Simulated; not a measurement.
# Tm2Cl4, PBE: a self-consistent calculation at fixed positions

Program: an electronic-structure code (development build), plane waves with its own PAW datasets. The cell is a known structure type with other elements put in, at an estimated volume. It was generated, and needn't be a real material.

## Input

Lengths are in Å, energies in eV and positions fractional. Keys for the starting density, mixing and convergence are left out.

```yaml
crystal:
  lattice:
    - [3.34419091, 3.34419091, 0.0]
    - [-3.34419091, 3.34419091, 0.0]
    - [0.0, 0.0, 6.68838181]
  atoms:
    - { symbol: Tm, position: [0.0, 0.0, 0.0], spin: 1.0 }
    - { symbol: Tm, position: [0.5, 0.5, 0.5], spin: 1.0 }
    - { symbol: Cl, position: [0.5, 0.0, 0.25] }
    - { symbol: Cl, position: [0.0, 0.5, 0.75] }
    - { symbol: Cl, position: [0.5, 0.0, 0.75] }
    - { symbol: Cl, position: [0.0, 0.5, 0.25] }
kpoints:
  mp_grid: { grid: [4, 4, 3], shift: [0.5, 0.5, 0.0] }
magnetization:
  spin_polarized: true
scf:
  occupations: { method: fermi_dirac }
hamiltonian:
  pseudopotentials: { kind: paw }
  xc: pbe
basis:
  ecutwfc: 420
```

## Result

- Free energy: -30154.5291 eV per cell, -5025.7549 eV per atom (its zero depends on the PAW datasets)
- Energy extrapolated to zero smearing: -30154.3328 eV per cell
- Valence electrons: 74
- k-points at the start of the run: 6
- Spin: collinear
- Total spin moment of the cell: about 2.0 μB

Electrons near each atom are the smooth valence density's integral over a sphere (radii in Å: Tm 1.40, Cl 1.28). The spheres may overlap, only waves up to 11 Å⁻¹ are summed, and the values aren't ionic charges. The spin moments are the program's own, from other spheres that don't overlap.

| Atom | Electrons | Spin moment, μB |
|---|---|---|
| Tm 1 | 20.85 | 1.01 |
| Tm 2 | 20.85 | 1.01 |
| Cl 3 | 6.28 | 0.00 |
| Cl 4 | 6.28 | 0.00 |
| Cl 5 | 6.28 | 0.00 |
| Cl 6 | 6.28 | 0.00 |

Long-wave Fourier components of the smooth valence density, as the integral over the cell of the density times exp(-iG·r), in electrons:

| h k l | d, Å | Re | Im |
|---|---|---|---|
| 0 1 1 | 3.861 | 35.8 | 0.00 |
| 0 1 -1 | 3.861 | 35.8 | 0.00 |
| 1 0 1 | 3.861 | 35.8 | 0.00 |
| 1 0 -1 | 3.861 | 35.8 | 0.00 |
| 1 1 0 | 3.344 | 17.3 | 0.00 |
| 1 -1 0 | 3.344 | 17.3 | 0.00 |
| 0 0 2 | 3.344 | 17.3 | 0.00 |
| 0 2 0 | 2.365 | 36.4 | 0.00 |
| 2 0 0 | 2.365 | 36.4 | 0.00 |
| 1 1 2 | 2.365 | 36.4 | 0.00 |
| 1 1 -2 | 2.365 | 36.4 | 0.00 |
| 1 -1 2 | 2.365 | 36.4 | 0.00 |
| 1 -1 -2 | 2.365 | 36.4 | 0.00 |
| 1 2 1 | 2.017 | 23.7 | 0.00 |

This state isn't known to be the ground state. An open f shell has many self-consistent states, and a run often ends in a higher one.
